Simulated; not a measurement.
# B3C2Al2, a composed functional: a self-consistent calculation at fixed positions

Program: an electronic-structure code (development build), plane waves with its own PAW datasets. The cell is a known structure type with other elements put in, at an estimated volume. It was generated, and needn't be a real material.

## Input

Lengths are in Å, energies in eV and positions fractional. Keys for the starting density, mixing and convergence are left out.

```yaml
crystal:
  lattice:
    - [3.016311, 0.0, 0.0]
    - [1.508156, -6.096846, 0.0]
    - [0.0, 0.0, -3.216513]
  atoms:
    - { symbol: B, position: [0.0, 0.0, 0.0] }
    - { symbol: C, position: [0.1048, 0.7904, 0.0] }
    - { symbol: C, position: [0.8952, 0.2096, 0.0] }
    - { symbol: B, position: [0.2175, 0.565, 0.0] }
    - { symbol: B, position: [0.7825, 0.435, 0.0] }
    - { symbol: Al, position: [0.36452, 0.27096, 0.5] }
    - { symbol: Al, position: [0.63548, 0.72904, 0.5] }
kpoints:
  mp_grid: { grid: [6, 3, 6], shift: [0.0, 0.5, 0.0] }
magnetization:
  spin_polarized: false
scf:
  occupations: { method: fermi_dirac }
  lower_state_search: "off"
hamiltonian:
  pseudopotentials: { kind: paw }
  xc: { exchange: r2scan, correlation: pbe }
basis:
  ecutwfc: 500
```

## Result

- Free energy: -2049.5890 eV per cell, -292.7984 eV per atom (its zero depends on the PAW datasets)
- Energy extrapolated to zero smearing: -2049.5718 eV per cell
- Valence electrons: 23
- k-points at the start of the run: 40
- Spin: not polarised

Electrons near each atom are the smooth valence density's integral over a sphere (radii in Å: B 1.15, C 1.06, Al 1.40). The spheres may overlap, only waves up to 11 Å⁻¹ are summed, and the values aren't ionic charges.

| Atom | Electrons |
|---|---|
| B 1 | 4.55 |
| C 2 | 4.82 |
| C 3 | 4.82 |
| B 4 | 4.09 |
| B 5 | 4.09 |
| Al 6 | 2.38 |
| Al 7 | 2.38 |

Long-wave Fourier components of the smooth valence density, as its integral over the cell times exp(-iG·r), in electrons:

| h k l | d, Å | Re | Im |
|---|---|---|---|
| 0 1 0 | 6.097 | -0.86 | 0.00 |
| 0 0 1 | 3.216 | 8.89 | 0.00 |
| 0 2 0 | 3.048 | -1.65 | 0.00 |
| 1 0 0 | 2.928 | 5.24 | 0.00 |
| 1 1 0 | 2.928 | 5.23 | 0.00 |
| 0 1 1 | 2.845 | 0.14 | 0.00 |
| 0 1 -1 | 2.845 | 0.14 | 0.00 |
| 1 2 0 | 2.422 | -1.55 | 0.00 |
| 1 -1 0 | 2.422 | -1.55 | 0.00 |
| 0 2 1 | 2.213 | -1.21 | 0.00 |
| 0 2 -1 | 2.213 | -1.21 | 0.00 |
| 1 0 1 | 2.165 | 3.46 | 0.00 |
| 1 0 -1 | 2.165 | 3.46 | 0.00 |
| 1 1 1 | 2.165 | 3.46 | 0.00 |

This state isn't known to be the ground state.
